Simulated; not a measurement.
# Co2Si6V2, PBE: a self-consistent calculation at fixed positions

Program: an electronic-structure code (development build), plane waves with its own PAW datasets. The cell is a known structure type with other elements put in, at an estimated volume. It was generated, and needn't be a real material.

## Input

Lengths are in Å, energies in eV and positions fractional. Keys for the starting density, mixing and convergence are left out.

```yaml
crystal:
  lattice:
    - [3.591847, 0.0, 0.0]
    - [1.795924, -10.367915, 0.0]
    - [0.0, 0.0, -3.520956]
  atoms:
    - { symbol: Co, position: [0.205, 0.59, 0.75] }
    - { symbol: Co, position: [0.795, 0.41, 0.25] }
    - { symbol: Si, position: [0.653, 0.694, 0.75] }
    - { symbol: Si, position: [0.347, 0.306, 0.25] }
    - { symbol: V, position: [0.928, 0.144, 0.75] }
    - { symbol: V, position: [0.072, 0.856, 0.25] }
    - { symbol: Si, position: [0.326, 0.348, 0.75] }
    - { symbol: Si, position: [0.674, 0.652, 0.25] }
    - { symbol: Si, position: [0.525, 0.95, 0.75] }
    - { symbol: Si, position: [0.475, 0.05, 0.25] }
kpoints:
  mp_grid: { grid: [5, 2, 5], shift: [0.5, 0.0, 0.5] }
magnetization:
  spin_polarized: false
scf:
  occupations: { method: fermi_dirac }
  lower_state_search: "off"
hamiltonian:
  pseudopotentials: { kind: paw }
  xc: pbe
basis:
  ecutwfc: 420
```

## Result

- Free energy: -19878.2028 eV per cell, -1987.8203 eV per atom (its zero depends on the PAW datasets)
- Energy extrapolated to zero smearing: -19878.0530 eV per cell
- Valence electrons: 84
- k-points at the start of the run: 18
- Spin: not polarised

Electrons near each atom are the smooth valence density's integral over a sphere (radii in Å: Co 1.39, Si 1.40, V 1.40). The spheres may overlap, only waves up to 11 Å⁻¹ are summed, and the values aren't ionic charges.

| Atom | Electrons |
|---|---|
| Co 1 | 17.16 |
| Co 2 | 17.16 |
| Si 3 | 5.15 |
| Si 4 | 5.15 |
| V 5 | 12.07 |
| V 6 | 12.07 |
| Si 7 | 4.68 |
| Si 8 | 4.68 |
| Si 9 | 4.17 |
| Si 10 | 4.17 |

Long-wave Fourier components of the smooth valence density, as its integral over the cell times exp(-iG·r), in electrons:

| h k l | d, Å | Re | Im |
|---|---|---|---|
| 0 1 0 | 10.368 | -12.4 | 0.00 |
| 0 2 0 | 5.184 | 6.27 | 0.00 |
| 1 0 0 | 3.539 | 17.7 | 0.00 |
| 1 1 0 | 3.539 | 17.7 | 0.00 |
| 0 3 0 | 3.456 | -5.38 | 0.00 |
| 0 1 1 | 3.334 | -1.48 | 0.00 |
| 0 1 -1 | 3.334 | 1.48 | 0.00 |
| 1 2 0 | 3.187 | -12.9 | 0.00 |
| 1 -1 0 | 3.187 | -12.9 | 0.00 |
| 0 2 1 | 2.913 | 36.8 | 0.00 |
| 0 2 -1 | 2.913 | -36.8 | 0.00 |
| 1 3 0 | 2.715 | 11.3 | 0.00 |
| 1 -2 0 | 2.715 | 11.3 | 0.00 |
| 0 4 0 | 2.592 | -28.7 | 0.00 |

This state isn't known to be the ground state.
